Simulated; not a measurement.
# Ti2Cl2O2, PBE: a self-consistent calculation at fixed positions

Program: an electronic-structure code (development build), plane waves with its own PAW datasets. The cell matches entry 1538554 of the Crystallography Open Database, at 0.981 times its volume per atom.

## Input

Lengths are in Å, energies in eV and positions fractional. Keys for the starting density, mixing and convergence are left out.

```yaml
crystal:
  lattice:
    - [3.765703, 0.0, 0.0]
    - [0.0, 3.358332, 0.0]
    - [0.0, 0.0, 7.978521]
  atoms:
    - { symbol: Ti, position: [0.0, 0.5, 0.122] }
    - { symbol: Ti, position: [0.5, 0.0, 0.878] }
    - { symbol: Cl, position: [0.0, 0.0, 0.32] }
    - { symbol: Cl, position: [0.5, 0.5, 0.68] }
    - { symbol: O, position: [0.0, 0.0, 0.935] }
    - { symbol: O, position: [0.5, 0.5, 0.065] }
kpoints:
  mp_grid: { grid: [5, 5, 3], shift: [0.5, 0.0, 0.0] }
magnetization:
  spin_polarized: false
scf:
  occupations: { method: cold, width: 0.0109 }
  lower_state_search: "off"
hamiltonian:
  pseudopotentials: { kind: paw }
  xc: pbe
basis:
  ecutwfc: 420
```

## Result

- Free energy: -8301.5498 eV per cell, -1383.5916 eV per atom (its zero depends on the PAW datasets)
- Energy extrapolated to zero smearing: -8301.5496 eV per cell
- Valence electrons: 50
- k-points at the start of the run: 18
- Spin: not polarised

Electrons near each atom are the smooth valence density's integral over a sphere (radii in Å: Ti 1.40, Cl 1.28, O 0.95). The spheres may overlap, only waves up to 11 Å⁻¹ are summed, and the values aren't ionic charges.

| Atom | Electrons |
|---|---|
| Ti 1 | 11.48 |
| Ti 2 | 11.48 |
| Cl 3 | 6.33 |
| Cl 4 | 6.33 |
| O 5 | 5.76 |
| O 6 | 5.76 |

Long-wave Fourier components of the smooth valence density, as its integral over the cell times exp(-iG·r), in electrons:

| h k l | d, Å | Re | Im |
|---|---|---|---|
| 0 0 1 | 7.979 | 20.9 | 0.00 |
| 0 0 2 | 3.989 | 1.59 | 0.00 |
| 1 0 1 | 3.405 | 0.00 | -14.6 |
| 1 0 -1 | 3.405 | 0.00 | 14.6 |
| 0 1 1 | 3.095 | 0.00 | 7.23 |
| 0 1 -1 | 3.095 | 0.00 | -7.23 |
| 1 0 2 | 2.738 | 0.00 | -2.71 |
| 1 0 -2 | 2.738 | 0.00 | 2.71 |
| 0 0 3 | 2.659 | -0.39 | 0.00 |
| 0 1 2 | 2.569 | 0.00 | 22.7 |
| 0 1 -2 | 2.569 | 0.00 | -22.7 |
| 1 1 0 | 2.506 | 0.53 | 0.00 |
| 1 -1 0 | 2.506 | 0.53 | 0.00 |
| 1 1 1 | 2.391 | -3.63 | 0.00 |

This state isn't known to be the ground state.
